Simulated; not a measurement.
# VCOCl2, a composed functional: a self-consistent calculation at fixed positions

Program: an electronic-structure code (development build), plane waves with its own PAW datasets. The system is an isolated atom, molecule or cluster in a periodic box.

## Input

Lengths are in Å, energies in eV and positions fractional. Keys for the starting density, mixing and convergence are left out.

```yaml
crystal:
  lattice:
    - [15.303599, 0.0, 0.0]
    - [0.0, 14.154941, 0.0]
    - [0.0, 0.0, 12.193209]
  atoms:
    - { symbol: V, position: [0.55843557, 0.536989255, 0.561850449], spin: 2 }
    - { symbol: C, position: [0.423715136, 0.575594456, 0.514777011] }
    - { symbol: O, position: [0.349097575, 0.596173956, 0.496369819] }
    - { symbol: Cl, position: [0.650902425, 0.622573536, 0.438149551] }
    - { symbol: Cl, position: [0.575481514, 0.377426464, 0.517732378] }
kpoints:
  mp_grid: { grid: [1, 1, 1], shift: [0.0, 0.0, 0.0] }
magnetization:
  spin_polarized: true
scf:
  occupations: { method: fermi_dirac }
hamiltonian:
  pseudopotentials: { kind: paw }
  xc: { exchange: r2scan, correlation: pbe }
basis:
  ecutwfc: 500
```

## Result

- Free energy: -5904.6806 eV per cell, -1180.9361 eV per atom (its zero depends on the PAW datasets)
- Energy extrapolated to zero smearing: -5904.6805 eV per cell
- Valence electrons: 37
- k-points at the start of the run: 1
- Spin: collinear
- Total spin moment of the cell: about 3.0 μB

Electrons near each atom are the smooth valence density's integral over a sphere (radii in Å: V 1.40, C 1.06, O 0.95, Cl 1.28). The spheres may overlap, only waves up to 11 Å⁻¹ are summed, and the values aren't ionic charges. The spin moments are the program's own, from other spheres that don't overlap.

| Atom | Electrons | Spin moment, μB |
|---|---|---|
| V 1 | 11.76 | 2.15 |
| C 2 | 4.45 | 0.01 |
| O 3 | 5.88 | 0.05 |
| Cl 4 | 6.20 | -0.01 |
| Cl 5 | 6.22 | -0.01 |

Long-wave Fourier components of the smooth valence density, as its integral over the cell times exp(-iG·r), in electrons:

| h k l | d, Å | Re | Im |
|---|---|---|---|
| 1 0 0 | 15.304 | -28.7 | 6.81 |
| 0 1 0 | 14.155 | -30.2 | 7.89 |
| 0 0 1 | 12.193 | -34.3 | 2.83 |
| 1 1 0 | 10.391 | 24.6 | -9.52 |
| 1 -1 0 | 10.391 | 23.0 | -0.48 |
| 1 0 1 | 9.536 | 26.8 | -9.24 |
| 1 0 -1 | 9.536 | 26.3 | -2.23 |
| 0 1 1 | 9.238 | 29.3 | -10.3 |
| 0 1 -1 | 9.238 | 26.8 | -4.02 |
| 1 1 1 | 7.909 | -23.4 | 13.1 |
| 1 1 -1 | 7.909 | -22.9 | 3.41 |
| 1 -1 1 | 7.909 | -20.2 | 2.34 |
| 1 -1 -1 | 7.909 | -21.6 | -2.15 |
| 2 0 0 | 7.652 | 10.5 | -10.9 |

This state isn't known to be the ground state.
